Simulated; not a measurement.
# SmSi2Ru2, PBE: a self-consistent calculation at fixed positions

Program: an electronic-structure code (development build), plane waves with its own PAW datasets. The cell is strained, with displaced atoms. It was generated, and needn't be a real material.

## Input

Lengths are in Å, energies in eV and positions fractional. Keys for the starting density, mixing and convergence are left out.

```yaml
crystal:
  lattice:
    - [0.008813, 4.216459, 0.005963]
    - [4.203481, 0.008813, -0.002912]
    - [2.109519, 2.105731, -4.86549]
  atoms:
    - { symbol: Sm, position: [0.007755, 0.019421, 0.991833] }
    - { symbol: Si, position: [0.373204, 0.383613, 0.263499] }
    - { symbol: Si, position: [0.609763, 0.641276, 0.738704] }
    - { symbol: Ru, position: [0.7774, 0.246358, 0.493997] }
    - { symbol: Ru, position: [0.248252, 0.7394, 0.494558] }
kpoints:
  mp_grid: { grid: [5, 5, 4], shift: [0.5, 0.5, 0.0] }
magnetization:
  spin_polarized: false
scf:
  occupations: { method: fermi_dirac }
  lower_state_search: "off"
hamiltonian:
  pseudopotentials: { kind: paw }
  xc: pbe
basis:
  ecutwfc: 420
```

## Result

- Free energy: -21273.0963 eV per cell, -4254.6193 eV per atom (its zero depends on the PAW datasets)
- Energy extrapolated to zero smearing: -21272.7112 eV per cell
- Valence electrons: 56
- k-points at the start of the run: 51
- Spin: not polarised

Electrons near each atom are the smooth valence density's integral over a sphere (radii in Å: Sm 1.40, Si 1.40, Ru 1.40). The spheres may overlap, only waves up to 11 Å⁻¹ are summed, and the values aren't ionic charges.

| Atom | Electrons |
|---|---|
| Sm 1 | 13.68 |
| Si 2 | 3.95 |
| Si 3 | 3.83 |
| Ru 4 | 15.40 |
| Ru 5 | 15.42 |

Long-wave Fourier components of the smooth valence density, as its integral over the cell times exp(-iG·r), in electrons:

| h k l | d, Å | Re | Im |
|---|---|---|---|
| 0 0 1 | 4.867 | -14.4 | -0.32 |
| 1 0 0 | 3.873 | 10.1 | -0.85 |
| 1 0 1 | 3.865 | 6.27 | 0.01 |
| 0 1 1 | 3.861 | 8.63 | -0.51 |
| 0 1 0 | 3.857 | 7.50 | -1.13 |
| 1 1 1 | 2.983 | -8.50 | -1.11 |
| 1 -1 0 | 2.971 | -8.38 | 3.37 |
| 1 0 -1 | 2.575 | 6.69 | -0.48 |
| 0 1 2 | 2.570 | 7.99 | -0.28 |
| 1 0 2 | 2.568 | 9.78 | 0.43 |
| 0 1 -1 | 2.567 | 8.55 | -1.33 |
| 1 1 0 | 2.545 | 23.2 | -1.79 |
| 1 1 2 | 2.542 | 23.1 | 0.10 |
| 1 -1 -1 | 2.539 | 23.0 | -2.48 |

This state isn't known to be the ground state.
